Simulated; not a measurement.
# N4Nb4Cr4, a composed functional: a self-consistent calculation at fixed positions

Program: an electronic-structure code (development build), plane waves with its own PAW datasets. The cell is a slab in vacuum. It was generated, and needn't be a real material.

## Input

Lengths are in Å, energies in eV and positions fractional. Keys for the starting density, mixing and convergence are left out.

```yaml
crystal:
  lattice:
    - [2.946317, 0.0, 0.0]
    - [0.065366, 7.158727, 0.0]
    - [0.0, 0.0, 17.378425]
  atoms:
    - { symbol: "N", position: [0.453201, 0.339941, 0.13043] }
    - { symbol: "N", position: [0.46506, 0.346513, 0.313109] }
    - { symbol: "N", position: [0.0011, 0.670313, 0.03364] }
    - { symbol: "N", position: [0.990552, 0.636621, 0.210638] }
    - { symbol: Nb, position: [0.425575, 0.655214, 0.136868] }
    - { symbol: Nb, position: [0.474694, 0.657368, 0.313039] }
    - { symbol: Nb, position: [0.996385, 0.342788, 0.036403] }
    - { symbol: Nb, position: [0.922305, 0.31514, 0.220241] }
    - { symbol: Cr, position: [0.432612, 0.100785, 0.138442] }
    - { symbol: Cr, position: [0.471802, 0.086395, 0.299106] }
    - { symbol: Cr, position: [0.03208, 0.911635, 0.046898] }
    - { symbol: Cr, position: [0.995797, 0.907599, 0.226461] }
kpoints:
  mp_grid: { grid: [6, 3, 1], shift: [0.5, 0.5, 0.0] }
magnetization:
  spin_polarized: false
scf:
  occupations: { method: fermi_dirac }
  lower_state_search: "off"
hamiltonian:
  pseudopotentials: { kind: paw }
  xc: { exchange: rpw86, correlation: lda }
basis:
  ecutwfc: 420
```

## Result

- Free energy: -33834.2196 eV per cell, -2819.5183 eV per atom (its zero depends on the PAW datasets)
- Energy extrapolated to zero smearing: -33834.0133 eV per cell
- Valence electrons: 128
- k-points at the start of the run: 9
- Spin: not polarised

Electrons near each atom are the smooth valence density's integral over a sphere (radii in Å: N 1.02, Nb 1.40, Cr 1.40). The spheres may overlap, only waves up to 11 Å⁻¹ are summed, and the values aren't ionic charges.

| Atom | Electrons |
|---|---|
| N 1 | 5.34 |
| N 2 | 4.95 |
| N 3 | 4.94 |
| N 4 | 5.35 |
| Nb 5 | 12.09 |
| Nb 6 | 11.30 |
| Nb 7 | 11.35 |
| Nb 8 | 11.92 |
| Cr 9 | 14.52 |
| Cr 10 | 13.96 |
| Cr 11 | 13.87 |
| Cr 12 | 14.14 |

Long-wave Fourier components of the smooth valence density, as the integral over the cell of the density times exp(-iG·r), in electrons:

| h k l | d, Å | Re | Im |
|---|---|---|---|
| 0 0 1 | 17.378 | 45.6 | -92.0 |
| 0 0 2 | 8.689 | -28.7 | -35.1 |
| 0 1 0 | 7.159 | 9.47 | -1.58 |
| 0 1 1 | 6.619 | 1.29 | -8.48 |
| 0 1 -1 | 6.619 | 5.17 | 8.08 |
| 0 0 3 | 5.793 | 6.41 | 2.90 |
| 0 1 2 | 5.525 | -6.20 | -1.47 |
| 0 1 -2 | 5.525 | -4.41 | 6.45 |
| 0 1 3 | 4.503 | 0.55 | 5.03 |
| 0 1 -3 | 4.503 | -2.25 | -1.27 |
| 0 0 4 | 4.345 | 11.3 | -22.1 |
| 0 1 4 | 3.714 | 5.28 | -1.33 |
| 0 1 -4 | 3.714 | 3.84 | 5.21 |
| 0 2 0 | 3.579 | -3.73 | -1.83 |

This state isn't known to be the ground state. Spin polarisation was switched off, and a magnetic state may lie much lower.
